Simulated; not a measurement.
# InPd2Gd, PBE: a self-consistent calculation at fixed positions

Program: an electronic-structure code (development build), plane waves with its own PAW datasets. The cell is a known structure type with other elements put in, at an estimated volume. It was generated, and needn't be a real material.

## Input

Lengths are in Å, energies in eV and positions fractional. Keys for the starting density, mixing and convergence are left out.

```yaml
crystal:
  lattice:
    - [0.0, 3.411021, 3.411021]
    - [3.411021, 0.0, 3.411021]
    - [3.411021, 3.411021, 0.0]
  atoms:
    - { symbol: In, position: [0.0, 0.0, 0.0] }
    - { symbol: Pd, position: [0.25, 0.25, 0.25] }
    - { symbol: Pd, position: [0.75, 0.75, 0.75] }
    - { symbol: Gd, position: [0.5, 0.5, 0.5] }
kpoints:
  mp_grid: { grid: [5, 5, 5], shift: [0.0, 0.0, 0.0] }
magnetization:
  spin_polarized: false
scf:
  occupations: { method: methfessel_paxton, width: 0.0103 }
  lower_state_search: "off"
hamiltonian:
  pseudopotentials: { kind: paw }
  xc: pbe
basis:
  ecutwfc: 420
```

## Result

- Free energy: -28871.1816 eV per cell, -7217.7954 eV per atom (its zero depends on the PAW datasets)
- Energy extrapolated to zero smearing: -28871.1815 eV per cell
- Valence electrons: 67
- k-points at the start of the run: 10
- Spin: not polarised

Electrons near each atom are the smooth valence density's integral over a sphere (radii in Å: In 1.40, Pd 1.40, Gd 1.40). The spheres may overlap, only waves up to 11 Å⁻¹ are summed, and the values aren't ionic charges.

| Atom | Electrons |
|---|---|
| In 1 | 11.52 |
| Pd 2 | 17.28 |
| Pd 3 | 17.28 |
| Gd 4 | 15.95 |

Long-wave Fourier components of the smooth valence density, as its integral over the cell times exp(-iG·r), in electrons:

| h k l | d, Å | Re | Im |
|---|---|---|---|
| 0 0 1 | 3.939 | -3.55 | 0.00 |
| 0 1 0 | 3.939 | -3.55 | 0.00 |
| 1 0 0 | 3.939 | -3.55 | 0.00 |
| 1 1 1 | 3.939 | -3.55 | 0.00 |
| 0 1 1 | 3.411 | -5.58 | 0.00 |
| 1 0 1 | 3.411 | -5.58 | 0.00 |
| 1 1 0 | 3.411 | -5.58 | 0.00 |
| 0 1 -1 | 2.412 | 33.4 | 0.00 |
| 1 0 -1 | 2.412 | 33.4 | 0.00 |
| 1 1 2 | 2.412 | 33.4 | 0.00 |
| 1 2 1 | 2.412 | 33.4 | 0.00 |
| 1 -1 0 | 2.412 | 33.4 | 0.00 |
| 2 1 1 | 2.412 | 33.4 | 0.00 |
| 0 1 2 | 2.057 | -1.97 | 0.00 |

A later search on this cell and these settings reached a state 18 meV per atom lower, so the state above isn't the ground state.
